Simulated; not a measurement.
# H2Mg2N3, a composed functional: a self-consistent calculation at fixed positions

Program: an electronic-structure code (development build), plane waves with its own PAW datasets. The cell is a known structure type with other elements put in, at an estimated volume. It was generated, and needn't be a real material.

## Input

Lengths are in Å, energies in eV and positions fractional. Keys for the starting density, mixing and convergence are left out.

```yaml
crystal:
  lattice:
    - [3.13571, 0.0, 0.0]
    - [-1.567855, 2.715606, 0.0]
    - [0.0, 0.0, 7.836734]
  atoms:
    - { symbol: H, position: [0.3333, 0.6667, 0.5666] }
    - { symbol: H, position: [0.6667, 0.3333, 0.4334] }
    - { symbol: Mg, position: [0.6667, 0.3333, 0.8399] }
    - { symbol: Mg, position: [0.3333, 0.6667, 0.1601] }
    - { symbol: "N", position: [0.3333, 0.6667, 0.6949] }
    - { symbol: "N", position: [0.6667, 0.3333, 0.3051] }
    - { symbol: "N", position: [0.0, 0.0, 0.0] }
kpoints:
  mp_grid: { grid: [7, 7, 3], shift: [0.0, 0.0, 0.0] }
magnetization:
  spin_polarized: false
scf:
  occupations: { method: fermi_dirac }
  lower_state_search: "off"
hamiltonian:
  pseudopotentials: { kind: paw }
  xc: { exchange: r2scan, correlation: pbe }
basis:
  ecutwfc: 500
```

## Result

- Free energy: -5038.4065 eV per cell, -719.7724 eV per atom (its zero depends on the PAW datasets)
- Energy extrapolated to zero smearing: -5038.2926 eV per cell
- Valence electrons: 37
- k-points at the start of the run: 44
- Spin: not polarised

Electrons near each atom are the smooth valence density's integral over a sphere (radii in Å: H 0.66, Mg 1.40, N 1.02). The spheres may overlap, only waves up to 11 Å⁻¹ are summed, and the values aren't ionic charges.

| Atom | Electrons |
|---|---|
| H 1 | 0.99 |
| H 2 | 0.99 |
| Mg 3 | 9.56 |
| Mg 4 | 9.56 |
| N 5 | 4.92 |
| N 6 | 4.92 |
| N 7 | 4.76 |

Long-wave Fourier components of the smooth valence density, as its integral over the cell times exp(-iG·r), in electrons:

| h k l | d, Å | Re | Im |
|---|---|---|---|
| 0 0 1 | 7.837 | 9.87 | 0.00 |
| 0 0 2 | 3.918 | -8.09 | 0.00 |
| 1 0 0 | 2.716 | -7.25 | 0.00 |
| 0 1 0 | 2.716 | -7.25 | 0.00 |
| 1 -1 0 | 2.716 | -7.26 | 0.00 |
| 0 0 3 | 2.612 | -5.36 | 0.00 |
| 1 0 1 | 2.566 | -3.68 | 0.00 |
| 1 0 -1 | 2.566 | 5.36 | 0.00 |
| 0 1 1 | 2.566 | 5.36 | 0.00 |
| 0 1 -1 | 2.566 | -3.68 | 0.00 |
| 1 -1 1 | 2.566 | 5.35 | 0.00 |
| 1 -1 -1 | 2.566 | -3.68 | 0.00 |
| 1 0 2 | 2.232 | -6.20 | 0.00 |
| 1 0 -2 | 2.232 | 19.6 | 0.00 |

This state isn't known to be the ground state.
